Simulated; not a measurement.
# YO6Ba2Ti, LDA +U: a self-consistent calculation at fixed positions

Program: an electronic-structure code (development build), plane waves with its own PAW datasets. The cell is a known structure type with other elements put in, then strained and with its atoms displaced. It was generated, and needn't be a real material.

## Input

Lengths are in Å, energies in eV and positions fractional. Keys for the starting density, mixing and convergence are left out.

```yaml
crystal:
  lattice:
    - [0.042726, 4.051769, 4.209525]
    - [4.284873, -0.06641, 4.318661]
    - [4.254798, 4.130831, -0.036335]
  atoms:
    - { symbol: "Y", position: [0.987087, 0.01129, 0.015971] }
    - { symbol: O, position: [0.735573, 0.250881, 0.276108] }
    - { symbol: O, position: [0.254236, 0.737469, 0.270771] }
    - { symbol: O, position: [0.260547, 0.747268, 0.715967] }
    - { symbol: O, position: [0.721047, 0.273718, 0.729908] }
    - { symbol: O, position: [0.29874, 0.271436, 0.733925] }
    - { symbol: O, position: [0.721358, 0.737497, 0.267838] }
    - { symbol: Ba, position: [0.267326, 0.256564, 0.228928] }
    - { symbol: Ba, position: [0.745014, 0.74501, 0.74991] }
    - { symbol: Ti, position: [0.499633, 0.514778, 0.504882], spin: 1.0 }
kpoints:
  mp_grid: { grid: [4, 4, 4], shift: [0.5, 0.0, 0.0] }
magnetization:
  spin_polarized: true
scf:
  occupations: { method: gaussian, width: 0.0502 }
hamiltonian:
  pseudopotentials: { kind: paw }
  xc: lda
  hubbard:
    projectors: all-electron-ortho-atomic
    sites:
      - { species: Ti, l: d, u_eff: 3.68 }
      - { species: O, l: p, u_eff: 3.25 }
    double_counting: amf
basis:
  ecutwfc: 420
```

## Result

- Free energy: -21101.4573 eV per cell, -2110.1457 eV per atom (its zero depends on the PAW datasets)
- Energy extrapolated to zero smearing: -21101.4561 eV per cell
- Valence electrons: 79
- k-points at the start of the run: 32
- Spin: collinear
- Total spin moment of the cell: about -1.0 μB

Electrons near each atom are the smooth valence density's integral over a sphere (radii in Å: Y 1.40, O 0.95, Ba 1.40, Ti 1.40). The spheres may overlap, only waves up to 11 Å⁻¹ are summed, and the values aren't ionic charges. The spin moments are the program's own, from other spheres that don't overlap.

| Atom | Electrons | Spin moment, μB |
|---|---|---|
| Y 1 | 9.17 | 0.00 |
| O 2 | 5.62 | -0.11 |
| O 3 | 5.63 | -0.18 |
| O 4 | 5.63 | -0.09 |
| O 5 | 5.64 | -0.21 |
| O 6 | 5.58 | -0.28 |
| O 7 | 5.65 | -0.05 |
| Ba 8 | 7.35 | 0.00 |
| Ba 9 | 7.34 | 0.00 |
| Ti 10 | 12.35 | 0.02 |

Long-wave Fourier components of the smooth valence density, as its integral over the cell times exp(-iG·r), in electrons:

| h k l | d, Å | Re | Im |
|---|---|---|---|
| 0 1 0 | 4.947 | -4.56 | 0.48 |
| 0 0 1 | 4.903 | -5.44 | -0.60 |
| 1 1 1 | 4.844 | -6.32 | 0.61 |
| 1 0 0 | 4.780 | -7.12 | 0.74 |
| 1 1 0 | 4.280 | 16.3 | 1.31 |
| 0 1 1 | 4.248 | 15.5 | -4.10 |
| 1 0 1 | 4.123 | 15.8 | -1.79 |
| 1 2 1 | 3.041 | 11.0 | -1.64 |
| 0 1 -1 | 3.022 | 10.7 | -0.48 |
| 1 0 -1 | 2.990 | 10.9 | 1.80 |
| 1 1 2 | 2.964 | 10.4 | -3.32 |
| 1 -1 0 | 2.953 | 10.1 | -0.10 |
| 2 1 1 | 2.919 | 11.1 | -0.27 |
| 1 2 0 | 2.607 | 1.95 | 0.35 |

This state isn't known to be the ground state.
